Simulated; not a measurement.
# GdAl2B2, PBE: a self-consistent calculation at fixed positions

Program: an electronic-structure code (development build), plane waves with its own PAW datasets. The cell is a known structure type with other elements put in, then strained and with its atoms displaced. It was generated, and needn't be a real material.

## Input

Lengths are in Å, energies in eV and positions fractional. Keys for the starting density, mixing and convergence are left out.

```yaml
crystal:
  lattice:
    - [1.942056, 3.460039, -0.097944]
    - [-1.92606, 3.450804, -0.047279]
    - [-0.080347, -0.132964, 6.199168]
  atoms:
    - { symbol: Gd, position: [0.023517, 0.002256, 0.030604] }
    - { symbol: Al, position: [0.349821, 0.421766, 0.628708] }
    - { symbol: Al, position: [0.671951, 0.660517, 0.386141] }
    - { symbol: B, position: [0.341279, 0.313491, 0.268342] }
    - { symbol: B, position: [0.657483, 0.726724, 0.752478] }
kpoints:
  mp_grid: { grid: [5, 5, 3], shift: [0.5, 0.5, 0.0] }
magnetization:
  spin_polarized: false
scf:
  occupations: { method: fermi_dirac }
  lower_state_search: "off"
hamiltonian:
  pseudopotentials: { kind: paw }
  xc: pbe
basis:
  ecutwfc: 420
```

## Result

- Free energy: -10712.1716 eV per cell, -2142.4343 eV per atom (its zero depends on the PAW datasets)
- Energy extrapolated to zero smearing: -10711.7710 eV per cell
- Valence electrons: 30
- k-points at the start of the run: 38
- Spin: not polarised

Electrons near each atom are the smooth valence density's integral over a sphere (radii in Å: Gd 1.40, Al 1.40, B 1.15). The spheres may overlap, only waves up to 11 Å⁻¹ are summed, and the values aren't ionic charges.

| Atom | Electrons |
|---|---|
| Gd 1 | 15.85 |
| Al 2 | 2.24 |
| Al 3 | 2.29 |
| B 4 | 2.68 |
| B 5 | 2.60 |

Long-wave Fourier components of the smooth valence density, as its integral over the cell times exp(-iG·r), in electrons:

| h k l | d, Å | Re | Im |
|---|---|---|---|
| 0 0 1 | 6.193 | 12.0 | -2.81 |
| 1 1 0 | 3.453 | 8.95 | -1.52 |
| 1 0 0 | 3.380 | 8.70 | -1.67 |
| 0 1 0 | 3.369 | 9.50 | 0.24 |
| 0 0 2 | 3.097 | 7.13 | -3.70 |
| 1 1 -1 | 3.072 | 9.43 | 0.19 |
| 1 0 -1 | 3.022 | 12.9 | 0.63 |
| 1 1 1 | 2.963 | 11.4 | -3.75 |
| 0 1 1 | 2.962 | 8.45 | -1.91 |
| 0 1 -1 | 2.957 | 13.0 | 1.65 |
| 1 0 1 | 2.914 | 8.28 | -3.38 |
| 1 1 -2 | 2.356 | 9.14 | 1.86 |
| 1 0 -2 | 2.334 | 8.69 | 2.06 |
| 0 1 2 | 2.282 | 7.76 | -3.17 |

This state isn't known to be the ground state.
